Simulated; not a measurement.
# O8Zn2Ag4Ge2, PBE: a self-consistent calculation at fixed positions

Program: an electronic-structure code (development build), plane waves with its own PAW datasets. The cell is disordered. It was generated, and needn't be a real material.

## Input

Lengths are in Å, energies in eV and positions fractional. Keys for the starting density, mixing and convergence are left out.

```yaml
crystal:
  lattice:
    - [5.751281, -0.352836, -1.487539]
    - [-0.054144, 7.204957, 0.45529]
    - [0.152839, 1.607053, 5.599559]
  atoms:
    - { symbol: O, position: [0.215699, 0.540337, 0.560552] }
    - { symbol: O, position: [0.427168, 0.647382, 0.346892] }
    - { symbol: Zn, position: [0.694938, 0.864196, 0.173698] }
    - { symbol: Zn, position: [0.113022, 0.223001, 0.576092] }
    - { symbol: O, position: [0.920008, 0.580187, 0.336515] }
    - { symbol: O, position: [0.506796, 0.201315, 0.15242] }
    - { symbol: O, position: [0.405049, 0.073155, 0.907627] }
    - { symbol: O, position: [0.451454, 0.344396, 0.453777] }
    - { symbol: Ag, position: [0.112506, 0.418281, 0.063006] }
    - { symbol: Ag, position: [0.007612, 0.800265, 0.643074] }
    - { symbol: Ge, position: [0.112037, 0.013548, 0.116471] }
    - { symbol: Ge, position: [0.739548, 0.172603, 0.772046] }
    - { symbol: O, position: [0.321111, 0.796693, 0.003061] }
    - { symbol: O, position: [0.828651, 0.14471, 0.279634] }
    - { symbol: Ag, position: [0.481643, 0.910666, 0.540707] }
    - { symbol: Ag, position: [0.623531, 0.545905, 0.979673] }
kpoints:
  mp_grid: { grid: [3, 3, 4], shift: [0.0, 0.0, 0.0] }
magnetization:
  spin_polarized: false
scf:
  occupations: { method: fermi_dirac }
  lower_state_search: "off"
hamiltonian:
  pseudopotentials: { kind: paw }
  xc: pbe
basis:
  ecutwfc: 420
```

## Result

- Free energy: -50102.5697 eV per cell, -3131.4106 eV per atom (its zero depends on the PAW datasets)
- Energy extrapolated to zero smearing: -50102.4374 eV per cell
- Valence electrons: 176
- k-points at the start of the run: 19
- Spin: not polarised

Electrons near each atom are the smooth valence density's integral over a sphere (radii in Å: O 0.95, Zn 1.40, Ag 1.40, Ge 1.40). The spheres may overlap, only waves up to 11 Å⁻¹ are summed, and the values aren't ionic charges.

| Atom | Electrons |
|---|---|
| O 1 | 5.28 |
| O 2 | 5.27 |
| Zn 3 | 11.13 |
| Zn 4 | 11.01 |
| O 5 | 5.32 |
| O 6 | 5.31 |
| O 7 | 5.42 |
| O 8 | 5.33 |
| Ag 9 | 17.80 |
| Ag 10 | 17.85 |
| Ge 11 | 12.60 |
| Ge 12 | 12.61 |
| O 13 | 5.36 |
| O 14 | 5.38 |
| Ag 15 | 17.88 |
| Ag 16 | 17.80 |

Long-wave Fourier components of the smooth valence density, as the integral over the cell of the density times exp(-iG·r), in electrons:

| h k l | d, Å | Re | Im |
|---|---|---|---|
| 0 1 0 | 6.801 | 10.8 | 4.28 |
| 1 0 0 | 5.790 | -0.09 | -4.20 |
| 0 0 1 | 5.359 | 7.38 | -3.40 |
| 0 1 1 | 5.095 | -15.5 | -3.09 |
| 1 0 -1 | 4.442 | -0.62 | 4.75 |
| 1 -1 0 | 4.420 | -1.76 | 10.2 |
| 1 1 0 | 4.398 | -7.22 | -3.24 |
| 1 -1 -1 | 4.298 | -1.32 | 6.70 |
| 0 1 -1 | 3.667 | -13.9 | -14.7 |
| 1 0 1 | 3.566 | -2.72 | 10.4 |
| 1 1 1 | 3.480 | -1.57 | -3.89 |
| 0 2 1 | 3.421 | 29.4 | -24.8 |
| 0 2 0 | 3.400 | 5.58 | 5.68 |
| 1 1 -1 | 3.325 | 11.2 | -24.1 |

This state isn't known to be the ground state.
